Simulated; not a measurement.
# MnNiS2, HSE06: a self-consistent calculation at fixed positions

Program: an electronic-structure code (development build), plane waves with its own PAW datasets. The cell is a known structure type with other elements put in, at an estimated volume. It was generated, and needn't be a real material.

## Input

Lengths are in Å, energies in eV and positions fractional. Keys for the starting density, mixing and convergence are left out.

```yaml
crystal:
  lattice:
    - [1.673127, 2.89794, 0.0]
    - [-1.673127, 2.89794, 0.0]
    - [-1.673127, 0.965977, 6.874824]
  atoms:
    - { symbol: Mn, position: [0.8327, 0.3346, 0.4982], spin: 4.5 }
    - { symbol: Ni, position: [0.3333, 0.3334, 0.9999], spin: 2.0 }
    - { symbol: S, position: [0.9403, 0.1194, 0.821] }
    - { symbol: S, position: [0.7253, 0.5494, 0.176] }
kpoints:
  mp_grid: { grid: [6, 6, 3], shift: [0, 0, 0] }
magnetization:
  spin_polarized: true
scf:
  occupations: { method: fermi_dirac }
hamiltonian:
  pseudopotentials: { kind: paw }
  xc: hse06
basis:
  ecutwfc: 420
```

## Result

- Free energy: -11542.4870 eV per cell, -2885.6217 eV per atom (its zero depends on the PAW datasets)
- Energy extrapolated to zero smearing: -11542.4689 eV per cell
- Valence electrons: 45
- k-points at the start of the run: 34
- Spin: collinear
- Total spin moment of the cell: about 3.0 μB

Electrons near each atom are the smooth valence density's integral over a sphere (radii in Å: Mn 1.40, Ni 1.38, S 1.32). The spheres may overlap, only waves up to 11 Å⁻¹ are summed, and the values aren't ionic charges. The spin moments are the program's own, from other spheres that don't overlap.

| Atom | Electrons | Spin moment, μB |
|---|---|---|
| Mn 1 | 14.19 | 3.89 |
| Ni 2 | 18.03 | -1.25 |
| S 3 | 5.59 | -0.04 |
| S 4 | 5.60 | -0.04 |

Long-wave Fourier components of the smooth valence density, as its integral over the cell times exp(-iG·r), in electrons:

| h k l | d, Å | Re | Im |
|---|---|---|---|
| 0 0 1 | 6.875 | 7.74 | -0.10 |
| 0 0 2 | 3.437 | 21.2 | 0.19 |
| 0 1 1 | 2.870 | 0.28 | 0.58 |
| 1 1 0 | 2.870 | 0.28 | -0.58 |
| 1 0 0 | 2.870 | 0.28 | 0.58 |
| 0 1 0 | 2.790 | -12.1 | -20.7 |
| 1 1 1 | 2.790 | -12.1 | 20.8 |
| 1 0 -1 | 2.790 | -12.1 | -20.8 |
| 1 0 1 | 2.526 | -9.05 | -15.9 |
| 1 1 -1 | 2.526 | -9.05 | 15.9 |
| 0 1 2 | 2.526 | -9.05 | -15.9 |
| 0 1 -1 | 2.371 | -2.93 | -5.29 |
| 1 0 -2 | 2.371 | -2.93 | -5.29 |
| 1 1 2 | 2.371 | -2.93 | 5.29 |

This state isn't known to be the ground state.
